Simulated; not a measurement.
# In5CoHo, RPBE: a self-consistent calculation at fixed positions

Program: an electronic-structure code (development build), plane waves with its own PAW datasets. The cell is strained, with displaced atoms. It was generated, and needn't be a real material.

## Input

Lengths are in Å, energies in eV and positions fractional. Keys for the starting density, mixing and convergence are left out.

```yaml
crystal:
  lattice:
    - [4.365525, -0.114155, 0.078702]
    - [-0.114155, 4.457934, 0.032511]
    - [0.128273, 0.052988, 7.374893]
  atoms:
    - { symbol: In, position: [0.96601, 0.483982, 0.315829] }
    - { symbol: In, position: [0.513193, 0.959748, 0.302507] }
    - { symbol: In, position: [0.986152, 0.497309, 0.688378] }
    - { symbol: In, position: [0.434533, 0.00012, 0.690224] }
    - { symbol: Co, position: [0.988847, 0.036619, 0.486528] }
    - { symbol: In, position: [0.51536, 0.499803, 0.017595] }
    - { symbol: Ho, position: [0.012023, 0.973999, 0.032826] }
kpoints:
  mp_grid: { grid: [4, 4, 3], shift: [0.0, 0.0, 0.5] }
magnetization:
  spin_polarized: false
scf:
  occupations: { method: fermi_dirac }
  lower_state_search: "off"
hamiltonian:
  pseudopotentials: { kind: paw }
  xc: rpbe
basis:
  ecutwfc: 420
```

## Result

- Free energy: -44490.6260 eV per cell, -6355.8037 eV per atom (its zero depends on the PAW datasets)
- Energy extrapolated to zero smearing: -44490.2786 eV per cell
- Valence electrons: 103
- k-points at the start of the run: 26
- Spin: not polarised

Electrons near each atom are the smooth valence density's integral over a sphere (radii in Å: In 1.40, Co 1.39, Ho 1.40). The spheres may overlap, only waves up to 11 Å⁻¹ are summed, and the values aren't ionic charges.

| Atom | Electrons |
|---|---|
| In 1 | 11.75 |
| In 2 | 11.73 |
| In 3 | 11.59 |
| In 4 | 11.59 |
| Co 5 | 16.96 |
| In 6 | 11.60 |
| Ho 7 | 19.13 |

Long-wave Fourier components of the smooth valence density, as its integral over the cell times exp(-iG·r), in electrons:

| h k l | d, Å | Re | Im |
|---|---|---|---|
| 0 0 1 | 7.371 | -2.78 | -6.68 |
| 0 1 0 | 4.453 | 20.8 | 0.64 |
| 1 0 0 | 4.359 | 22.1 | 0.53 |
| 0 1 1 | 3.838 | -5.00 | 2.07 |
| 1 0 1 | 3.813 | -3.68 | -3.62 |
| 0 1 -1 | 3.785 | -8.38 | 8.77 |
| 1 0 -1 | 3.694 | -13.5 | 1.09 |
| 0 0 2 | 3.685 | 10.7 | -6.09 |
| 1 -1 0 | 3.200 | 3.41 | -2.30 |
| 1 1 0 | 3.037 | 4.29 | -9.06 |
| 1 -1 1 | 2.951 | 23.1 | -11.0 |
| 1 -1 -1 | 2.919 | 14.1 | -2.41 |
| 1 0 2 | 2.866 | 14.2 | -0.56 |
| 0 1 2 | 2.861 | 16.5 | -4.20 |

This state isn't known to be the ground state.
